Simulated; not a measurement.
# N6KVCs2, r2SCAN: a self-consistent calculation at fixed positions

Program: an electronic-structure code (development build), plane waves with its own PAW datasets. The cell is a slab in vacuum. It was generated, and needn't be a real material.

## Input

Lengths are in Å, energies in eV and positions fractional. Keys for the starting density, mixing and convergence are left out.

```yaml
crystal:
  lattice:
    - [6.361241, 0.0, 0.0]
    - [3.389789, -5.412226, 0.0]
    - [0.0, 0.0, 20.85231599]
  atoms:
    - { symbol: "N", position: [0.3121, 0.351926, 0.48209413] }
    - { symbol: "N", position: [0.46975, 0.057754, 0.58804691] }
    - { symbol: "N", position: [0.047118, 0.047858, 0.58239811] }
    - { symbol: "N", position: [0.922651, 0.342713, 0.47892998] }
    - { symbol: "N", position: [0.06443, 0.499649, 0.58228304] }
    - { symbol: "N", position: [0.362748, 0.903482, 0.48486807] }
    - { symbol: K, position: [0.530558, 0.561174, 0.40762858] }
    - { symbol: V, position: [0.197761, 0.223057, 0.53829478] }
    - { symbol: Cs, position: [0.522685, 0.538313, 0.59237142] }
    - { symbol: Cs, position: [0.869991, 0.868647, 0.46747359] }
kpoints:
  mp_grid: { grid: [4, 4, 1], shift: [0.0, 0.0, 0.0] }
magnetization:
  spin_polarized: false
scf:
  occupations: { method: fermi_dirac }
  lower_state_search: "off"
hamiltonian:
  pseudopotentials: { kind: paw }
  xc: r2scan
efield:
  axis: 3
  dipole_correction: true
  amplitude: 0.149
basis:
  ecutwfc: 500
```

## Result

- Free energy: -18125.8104 eV per cell, -1812.5810 eV per atom (its zero depends on the PAW datasets)
- Energy extrapolated to zero smearing: -18125.6271 eV per cell
- Valence electrons: 70
- k-points at the start of the run: 10
- Spin: not polarised

Electrons near each atom are the smooth valence density's integral over a sphere (radii in Å: N 1.02, K 1.40, V 1.40, Cs 1.40). The spheres may overlap, only waves up to 11 Å⁻¹ are summed, and the values aren't ionic charges.

| Atom | Electrons |
|---|---|
| N 1 | 4.57 |
| N 2 | 4.47 |
| N 3 | 4.32 |
| N 4 | 4.46 |
| N 5 | 4.54 |
| N 6 | 4.42 |
| K 7 | 7.91 |
| V 8 | 14.19 |
| Cs 9 | 6.70 |
| Cs 10 | 6.69 |

Long-wave Fourier components of the smooth valence density, as its integral over the cell times exp(-iG·r), in electrons:

| h k l | d, Å | Re | Im |
|---|---|---|---|
| 0 0 1 | 20.852 | -63.5 | 7.21 |
| 0 0 2 | 10.426 | 46.7 | -11.7 |
| 0 0 3 | 6.951 | -25.4 | 12.1 |
| 1 1 0 | 5.576 | -6.44 | -10.4 |
| 0 1 0 | 5.412 | -4.04 | -9.87 |
| 1 0 0 | 5.391 | -1.95 | -13.1 |
| 1 1 1 | 5.387 | 8.21 | 4.82 |
| 1 1 -1 | 5.387 | 6.39 | 13.9 |
| 0 1 1 | 5.239 | 7.54 | 12.2 |
| 0 1 -1 | 5.239 | -2.15 | 7.44 |
| 1 0 1 | 5.220 | 5.44 | 14.9 |
| 1 0 -1 | 5.220 | -4.49 | 10.3 |
| 0 0 4 | 5.213 | 6.45 | -8.84 |
| 1 1 2 | 4.917 | -11.1 | 1.53 |

This state isn't known to be the ground state.
